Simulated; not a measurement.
# Ru3TmB2, a composed functional: a self-consistent calculation at fixed positions

Program: an electronic-structure code (development build), plane waves with its own PAW datasets. The cell is a slab in vacuum. It was generated, and needn't be a real material.

## Input

Lengths are in Å, energies in eV and positions fractional. Keys for the starting density, mixing and convergence are left out.

```yaml
crystal:
  lattice:
    - [5.483271, 0.0, 0.0]
    - [-0.116508, -3.031966, 0.0]
    - [0.0, 0.0, 13.639824]
  atoms:
    - { symbol: Ru, position: [0.799955, 0.385385, 0.222857], spin: 2.0 }
    - { symbol: Ru, position: [0.607276, 0.552884, 0.061907], spin: 2.0 }
    - { symbol: Ru, position: [0.334417, 0.463992, 0.219495], spin: 2.0 }
    - { symbol: Tm, position: [0.076867, 0.998638, 0.055459], spin: 2.0 }
    - { symbol: B, position: [0.623232, 0.954441, 0.155844], spin: 0.0 }
    - { symbol: B, position: [0.073668, 0.950169, 0.275423], spin: 0.0 }
kpoints:
  mp_grid: { grid: [4, 6, 1], shift: [0.0, 0.0, 0.0] }
magnetization:
  spin_polarized: true
scf:
  occupations: { method: cold, width: 0.0598 }
hamiltonian:
  pseudopotentials: { kind: paw }
  xc: { exchange: b88, correlation: pbe }
basis:
  ecutwfc: 420
```

## Result

- Free energy: -30939.0860 eV per cell, -5156.5143 eV per atom (its zero depends on the PAW datasets)
- Energy extrapolated to zero smearing: -30939.0860 eV per cell
- Valence electrons: 77
- k-points at the start of the run: 14
- Spin: collinear
- Total spin moment of the cell: about 1.8 μB

Electrons near each atom are the smooth valence density's integral over a sphere (radii in Å: Ru 1.40, Tm 1.40, B 1.15). The spheres may overlap, only waves up to 11 Å⁻¹ are summed, and the values aren't ionic charges. The spin moments are the program's own, from other spheres that don't overlap.

| Atom | Electrons | Spin moment, μB |
|---|---|---|
| Ru 1 | 15.68 | 0.05 |
| Ru 2 | 15.64 | 0.08 |
| Ru 3 | 15.28 | 0.14 |
| Tm 4 | 20.95 | 1.41 |
| B 5 | 4.05 | -0.01 |
| B 6 | 2.66 | -0.01 |

Long-wave Fourier components of the smooth valence density, as its integral over the cell times exp(-iG·r), in electrons:

| h k l | d, Å | Re | Im |
|---|---|---|---|
| 0 0 1 | 13.640 | 42.2 | -49.5 |
| 0 0 2 | 6.820 | -4.01 | -35.4 |
| 1 0 0 | 5.479 | 4.73 | 1.08 |
| 1 0 1 | 5.084 | 6.43 | 0.06 |
| 1 0 -1 | 5.084 | 3.38 | 0.29 |
| 0 0 3 | 4.547 | 0.06 | -5.26 |
| 1 0 2 | 4.271 | 8.13 | -2.89 |
| 1 0 -2 | 4.271 | 5.38 | -1.00 |
| 1 0 3 | 3.499 | 6.53 | -8.13 |
| 1 0 -3 | 3.499 | 8.19 | 2.64 |
| 0 0 4 | 3.410 | 19.0 | -13.0 |
| 0 1 0 | 3.032 | -7.54 | -4.50 |
| 0 1 1 | 2.960 | -2.51 | 13.6 |
| 0 1 -1 | 2.960 | 10.2 | -10.2 |

This state isn't known to be the ground state. An open f shell has many self-consistent states, and a run often ends in a higher one.
